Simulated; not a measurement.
# NiO3La, r2SCAN: a self-consistent calculation at fixed positions

Program: an electronic-structure code (development build), plane waves with its own PAW datasets. The cell is a known structure type with other elements put in, at an estimated volume. It was generated, and needn't be a real material.

## Input

Lengths are in Å, energies in eV and positions fractional. Keys for the starting density, mixing and convergence are left out.

```yaml
crystal:
  lattice:
    - [3.82951565, 0.0, 0.0]
    - [0.0, 3.82951565, 0.0]
    - [0.0, 0.0, 3.82951565]
  atoms:
    - { symbol: Ni, position: [0.0, 0.0, 0.0], spin: 3.0 }
    - { symbol: O, position: [0.5, 0.0, 0.0] }
    - { symbol: O, position: [0.0, 0.5, 0.0] }
    - { symbol: O, position: [0.0, 0.0, 0.5] }
    - { symbol: La, position: [0.5, 0.5, 0.5] }
kpoints:
  mp_grid: { grid: [5, 5, 5], shift: [0.0, 0.0, 0.0] }
magnetization:
  spin_polarized: true
scf:
  occupations: { method: fermi_dirac }
hamiltonian:
  pseudopotentials: { kind: paw }
  xc: r2scan
basis:
  ecutwfc: 500
```

## Result

- Free energy: -13820.2099 eV per cell, -2764.0420 eV per atom (its zero depends on the PAW datasets)
- Energy extrapolated to zero smearing: -13820.1934 eV per cell
- Valence electrons: 47
- k-points at the start of the run: 10
- Spin: collinear
- Total spin moment of the cell: about 1.0 μB

Electrons near each atom are the smooth valence density's integral over a sphere (radii in Å: Ni 1.38, O 0.95, La 1.40). The spheres may overlap, only waves up to 11 Å⁻¹ are summed, and the values aren't ionic charges. The spin moments are the program's own, from other spheres that don't overlap.

| Atom | Electrons | Spin moment, μB |
|---|---|---|
| Ni 1 | 18.66 | 1.00 |
| O 2 | 5.73 | -0.02 |
| O 3 | 5.73 | -0.02 |
| O 4 | 5.73 | -0.02 |
| La 5 | 8.11 | 0.00 |

Long-wave Fourier components of the smooth valence density, as its integral over the cell times exp(-iG·r), in electrons:

| h k l | d, Å | Re | Im |
|---|---|---|---|
| 0 0 1 | 3.829 | 14.2 | 0.00 |
| 0 1 0 | 3.829 | 14.2 | 0.00 |
| 1 0 0 | 3.829 | 14.2 | 0.00 |
| 0 1 1 | 2.708 | 11.8 | 0.00 |
| 0 1 -1 | 2.708 | 11.8 | 0.00 |
| 1 0 1 | 2.708 | 11.8 | 0.00 |
| 1 0 -1 | 2.708 | 11.8 | 0.00 |
| 1 1 0 | 2.708 | 11.8 | 0.00 |
| 1 -1 0 | 2.708 | 11.8 | 0.00 |
| 1 1 1 | 2.211 | -1.12 | 0.00 |
| 1 1 -1 | 2.211 | -1.12 | 0.00 |
| 1 -1 1 | 2.211 | -1.12 | 0.00 |
| 1 -1 -1 | 2.211 | -1.12 | 0.00 |
| 0 0 2 | 1.915 | 19.7 | 0.00 |

This state isn't known to be the ground state.
